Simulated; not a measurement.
# S6P2Ag2, PBE: a self-consistent calculation at fixed positions

Program: an electronic-structure code (development build), plane waves with its own PAW datasets. The cell is strained, with displaced atoms. It was generated, and needn't be a real material.

## Input

Lengths are in Å, energies in eV and positions fractional. Keys for the starting density, mixing and convergence are left out.

```yaml
crystal:
  lattice:
    - [5.657528, 3.532583, -0.024906]
    - [5.709686, -3.616134, 0.067489]
    - [1.597401, -3.514934, -5.440102]
  atoms:
    - { symbol: S, position: [0.158363, 0.133288, 0.058336] }
    - { symbol: S, position: [0.797394, 0.869168, 0.939339] }
    - { symbol: P, position: [0.349523, 0.906765, 0.394672] }
    - { symbol: P, position: [0.627319, 0.067789, 0.636636] }
    - { symbol: S, position: [0.26569, 0.239273, 0.504744] }
    - { symbol: S, position: [0.756222, 0.778256, 0.513802] }
    - { symbol: S, position: [0.265485, 0.670722, 0.629237] }
    - { symbol: S, position: [0.718736, 0.327724, 0.379508] }
    - { symbol: Ag, position: [0.276311, 0.743246, 0.998861] }
    - { symbol: Ag, position: [0.71938, 0.276831, 0.997495] }
kpoints:
  mp_grid: { grid: [3, 4, 4], shift: [0.5, 0.0, 0.0] }
magnetization:
  spin_polarized: false
scf:
  occupations: { method: cold, width: 0.1247 }
  lower_state_search: "off"
hamiltonian:
  pseudopotentials: { kind: paw }
  xc: pbe
basis:
  ecutwfc: 420
```

## Result

- Free energy: -22103.5577 eV per cell, -2210.3558 eV per atom (its zero depends on the PAW datasets)
- Energy extrapolated to zero smearing: -22103.5577 eV per cell
- Valence electrons: 84
- k-points at the start of the run: 26
- Spin: not polarised

Electrons near each atom are the smooth valence density's integral over a sphere (radii in Å: S 1.32, P 1.39, Ag 1.40). The spheres may overlap, only waves up to 11 Å⁻¹ are summed, and the values aren't ionic charges.

| Atom | Electrons |
|---|---|
| S 1 | 5.56 |
| S 2 | 5.84 |
| P 3 | 5.24 |
| P 4 | 5.87 |
| S 5 | 5.35 |
| S 6 | 5.17 |
| S 7 | 5.45 |
| S 8 | 5.31 |
| Ag 9 | 17.85 |
| Ag 10 | 17.88 |

Long-wave Fourier components of the smooth valence density, as the integral over the cell of the density times exp(-iG·r), in electrons:

| h k l | d, Å | Re | Im |
|---|---|---|---|
| 1 0 0 | 5.627 | -8.29 | 0.18 |
| 0 1 1 | 5.606 | -6.25 | 0.53 |
| 0 0 1 | 5.491 | 20.7 | 1.63 |
| 1 1 0 | 5.469 | 27.7 | -0.70 |
| 0 1 0 | 5.027 | 5.31 | 0.47 |
| 1 0 -1 | 4.882 | 2.34 | 1.46 |
| 1 1 1 | 4.541 | 22.7 | -3.93 |
| 1 -1 -1 | 3.573 | -16.2 | -0.24 |
| 1 1 -1 | 3.436 | 34.1 | -1.31 |
| 1 0 1 | 3.380 | 0.00 | 0.04 |
| 1 2 1 | 3.361 | -8.76 | -1.57 |
| 0 1 2 | 3.326 | 1.84 | -0.16 |
| 2 1 0 | 3.325 | -14.3 | -1.78 |
| 1 -1 0 | 3.031 | -21.5 | -1.33 |

This state isn't known to be the ground state.
